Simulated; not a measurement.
# B6K2Ti, a composed functional: a self-consistent calculation at fixed positions

Program: an electronic-structure code (development build), plane waves with its own PAW datasets. The cell is a known structure type with other elements put in, at an estimated volume. It was generated, and needn't be a real material.

## Input

Lengths are in Å, energies in eV and positions fractional. Keys for the starting density, mixing and convergence are left out.

```yaml
crystal:
  lattice:
    - [0.0, 3.982986, 3.982986]
    - [3.982986, 0.0, 3.982986]
    - [3.982986, 3.982986, 0.0]
  atoms:
    - { symbol: B, position: [0.76, 0.24, 0.24] }
    - { symbol: B, position: [0.24, 0.76, 0.24] }
    - { symbol: B, position: [0.24, 0.76, 0.76] }
    - { symbol: B, position: [0.76, 0.24, 0.76] }
    - { symbol: B, position: [0.24, 0.24, 0.76] }
    - { symbol: B, position: [0.76, 0.76, 0.24] }
    - { symbol: K, position: [0.25, 0.25, 0.25] }
    - { symbol: K, position: [0.75, 0.75, 0.75] }
    - { symbol: Ti, position: [0.0, 0.0, 0.0] }
kpoints:
  mp_grid: { grid: [4, 4, 4], shift: [0.0, 0.0, 0.0] }
magnetization:
  spin_polarized: false
scf:
  occupations: { method: cold, width: 0.0291 }
  lower_state_search: "off"
hamiltonian:
  pseudopotentials: { kind: paw }
  xc:
    exchange: { pbe: { weight: 1.0, kappa: 1.014, mu: 0.2391 } }
    correlation: { pbe: { weight: 1.0, beta: 0.0757 } }
basis:
  ecutwfc: 420
```

## Result

- Free energy: -6514.5632 eV per cell, -723.8404 eV per atom (its zero depends on the PAW datasets)
- Energy extrapolated to zero smearing: -6514.5626 eV per cell
- Valence electrons: 48
- k-points at the start of the run: 8
- Spin: not polarised

Electrons near each atom are the smooth valence density's integral over a sphere (radii in Å: B 1.15, K 1.40, Ti 1.40). The spheres may overlap, only waves up to 11 Å⁻¹ are summed, and the values aren't ionic charges.

| Atom | Electrons |
|---|---|
| B 1 | 2.41 |
| B 2 | 2.41 |
| B 3 | 2.41 |
| B 4 | 2.41 |
| B 5 | 2.41 |
| B 6 | 2.41 |
| K 7 | 8.10 |
| K 8 | 8.10 |
| Ti 9 | 12.92 |

Long-wave Fourier components of the smooth valence density, as its integral over the cell times exp(-iG·r), in electrons:

| h k l | d, Å | Re | Im |
|---|---|---|---|
| 0 0 1 | 4.599 | 10.5 | 0.00 |
| 0 1 0 | 4.599 | 10.5 | 0.00 |
| 1 0 0 | 4.599 | 10.5 | 0.00 |
| 1 1 1 | 4.599 | 10.5 | 0.00 |
| 0 1 1 | 3.983 | 0.25 | 0.00 |
| 1 0 1 | 3.983 | 0.25 | 0.00 |
| 1 1 0 | 3.983 | 0.25 | 0.00 |
| 1 1 2 | 2.816 | 14.5 | 0.00 |
| 1 -1 0 | 2.816 | 14.5 | 0.00 |
| 0 1 -1 | 2.816 | 14.5 | 0.00 |
| 1 0 -1 | 2.816 | 14.5 | 0.00 |
| 1 2 1 | 2.816 | 14.5 | 0.00 |
| 2 1 1 | 2.816 | 14.5 | 0.00 |
| 1 2 2 | 2.402 | 5.80 | 0.00 |

This state isn't known to be the ground state.
